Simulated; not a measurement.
# BrI2NLi6, r2SCAN: a self-consistent calculation at fixed positions

Program: an electronic-structure code (development build), plane waves with its own PAW datasets. The cell is disordered. It was generated, and needn't be a real material.

## Input

Lengths are in Å, energies in eV and positions fractional. Keys for the starting density, mixing and convergence are left out.

```yaml
crystal:
  lattice:
    - [6.634437, 0.144124, -0.204587]
    - [2.347503, 6.050716, -0.348325]
    - [-0.609087, 0.132966, 5.619739]
  atoms:
    - { symbol: Br, position: [0.65428, 0.996172, 0.4795] }
    - { symbol: I, position: [0.544112, 0.164142, 0.995605] }
    - { symbol: I, position: [0.258583, 0.834076, 0.002544] }
    - { symbol: "N", position: [0.961619, 0.66764, 0.36809] }
    - { symbol: Li, position: [0.340837, 0.434068, 0.544534] }
    - { symbol: Li, position: [0.865438, 0.722875, 0.87978] }
    - { symbol: Li, position: [0.100298, 0.31392, 0.131327] }
    - { symbol: Li, position: [0.66222, 0.521677, 0.257804] }
    - { symbol: Li, position: [0.196963, 0.031877, 0.532287] }
    - { symbol: Li, position: [0.797886, 0.322399, 0.717413] }
kpoints:
  mp_grid: { grid: [3, 3, 3], shift: [0.0, 0.5, 0.5] }
magnetization:
  spin_polarized: false
scf:
  occupations: { method: fermi_dirac }
  lower_state_search: "off"
hamiltonian:
  pseudopotentials: { kind: paw }
  xc: r2scan
basis:
  ecutwfc: 500
```

## Result

- Free energy: -19465.5263 eV per cell, -1946.5526 eV per atom (its zero depends on the PAW datasets)
- Energy extrapolated to zero smearing: -19465.4618 eV per cell
- Valence electrons: 64
- k-points at the start of the run: 14
- Spin: not polarised

Electrons near each atom are the smooth valence density's integral over a sphere (radii in Å: Br 1.40, I 1.40, N 1.02, Li 1.40). The spheres may overlap, only waves up to 11 Å⁻¹ are summed, and the values aren't ionic charges.

| Atom | Electrons |
|---|---|
| Br 1 | 6.13 |
| I 2 | 15.18 |
| I 3 | 15.13 |
| N 4 | 4.34 |
| Li 5 | 2.43 |
| Li 6 | 2.42 |
| Li 7 | 2.51 |
| Li 8 | 2.45 |
| Li 9 | 2.32 |
| Li 10 | 2.44 |

Long-wave Fourier components of the smooth valence density, as its integral over the cell times exp(-iG·r), in electrons:

| h k l | d, Å | Re | Im |
|---|---|---|---|
| 1 0 0 | 6.089 | -11.0 | -4.40 |
| 0 1 0 | 6.003 | 13.5 | 1.11 |
| 0 0 1 | 5.599 | 18.4 | -3.05 |
| 1 1 0 | 5.419 | 0.98 | 10.1 |
| 1 0 -1 | 4.393 | -10.6 | -8.56 |
| 1 1 -1 | 4.161 | 8.60 | -3.03 |
| 0 1 -1 | 4.134 | 6.45 | -3.26 |
| 0 1 1 | 4.056 | 12.0 | 1.93 |
| 1 0 1 | 3.895 | -10.8 | -11.4 |
| 1 1 1 | 3.672 | 7.75 | 3.18 |
| 1 -1 0 | 3.642 | -18.8 | -16.2 |
| 2 1 0 | 3.256 | -12.0 | -20.8 |
| 1 2 0 | 3.217 | 11.5 | 9.21 |
| 1 -1 -1 | 3.141 | -14.5 | -10.6 |

This state isn't known to be the ground state.
